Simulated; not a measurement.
# BaMn2O3, r2SCAN +U with spin-orbit coupling: a self-consistent calculation at fixed positions

Program: an electronic-structure code (development build), plane waves with its own PAW datasets. The cell is strained, with displaced atoms. It was generated, and needn't be a real material.

## Input

Lengths are in Å, energies in eV and positions fractional. Keys for the starting density, mixing and convergence are left out.

```yaml
crystal:
  lattice:
    - [0.007282, -0.000769, 3.528966]
    - [-0.001403, -4.341286, 0.000949]
    - [5.421385, 2.172783, -1.753716]
  atoms:
    - { symbol: Ba, position: [0.49546, 0.056477, 0.010324] }
    - { symbol: Mn, position: [0.192742, 0.569674, 0.341217], spin: 4.5, spin_axis: [0.88902, 0.3563, -0.28758] }
    - { symbol: Mn, position: [0.868059, 0.290766, 0.635455], spin: -4.5, spin_axis: [0.88902, 0.3563, -0.28758] }
    - { symbol: O, position: [0.174321, 0.129712, 0.357882] }
    - { symbol: O, position: [0.750022, 0.780655, 0.543403] }
    - { symbol: O, position: [0.988501, 0.46379, 0.001175] }
kpoints:
  mp_grid: { grid: [5, 5, 4], shift: [0.5, 0.0, 0.5] }
magnetization:
  noncollinear: true
  spin_orbit: true
scf:
  occupations: { method: fermi_dirac }
hamiltonian:
  pseudopotentials: { kind: paw_fr }
  xc: r2scan
  hubbard:
    projectors: all-electron-ortho-atomic
    sites: [{ species: Mn, l: d, u_eff: 4.52 }]
basis:
  ecutwfc: 500
```

## Result

- Free energy: -15464.5136 eV per cell, -2577.4189 eV per atom (its zero depends on the PAW datasets)
- Energy extrapolated to zero smearing: -15464.5136 eV per cell
- Valence electrons: 58
- k-points at the start of the run: 100
- Spin: spinor wavefunctions
- Total spin moment of the cell: about (0.0, 0.0, 0.0) μB

Electrons near each atom are the smooth valence density's integral over a sphere (radii in Å: Ba 1.40, Mn 1.40, O 0.95). The spheres may overlap, only waves up to 11 Å⁻¹ are summed, and the values aren't ionic charges. The spin moments are the program's own, under a smooth weight round each atom that overlaps its neighbours', so an atom can show some of a neighbour's spin and they needn't add up to the total.

| Atom | Electrons | Spin moment (x, y, z), μB |
|---|---|---|
| Ba 1 | 7.51 | 0.01, 0.01, -0.01 |
| Mn 2 | 14.82 | 3.73, 1.49, -1.21 |
| Mn 3 | 14.17 | -3.79, -1.52, 1.23 |
| O 4 | 5.74 | 0.14, 0.05, -0.04 |
| O 5 | 5.71 | 0.10, 0.04, -0.03 |
| O 6 | 5.82 | 0.10, 0.04, -0.03 |

Eigenvalues of the Hubbard occupation matrices (spin and orbital together):

- Mn 2 3d: 0.04 0.05 0.07 0.08 0.11 0.98 0.98 0.98 0.99 1.00
- Mn 3 3d: 0.03 0.04 0.04 0.05 0.10 0.98 0.99 0.99 1.00 1.00

Long-wave Fourier components of the smooth valence density, as its integral over the cell times exp(-iG·r), in electrons:

| h k l | d, Å | Re | Im |
|---|---|---|---|
| 0 0 1 | 5.424 | -12.1 | -4.58 |
| 0 1 -1 | 4.031 | -3.92 | -4.76 |
| 0 1 0 | 4.030 | -9.28 | -8.10 |
| 1 0 0 | 3.360 | 14.3 | -1.41 |
| 1 0 -1 | 3.352 | 11.8 | -2.31 |
| 0 1 -2 | 2.779 | 10.6 | 5.32 |
| 0 1 1 | 2.778 | 9.30 | 3.29 |
| 1 1 -1 | 2.739 | -16.8 | -2.03 |
| 1 -1 0 | 2.738 | -14.2 | 10.7 |
| 0 0 2 | 2.712 | 4.55 | 0.79 |
| 1 0 1 | 2.531 | -21.7 | -0.52 |
| 1 0 -2 | 2.520 | -21.1 | 8.24 |
| 1 1 0 | 2.448 | -5.30 | -2.00 |
| 1 -1 1 | 2.448 | -2.00 | -8.78 |

This state isn't known to be the ground state.
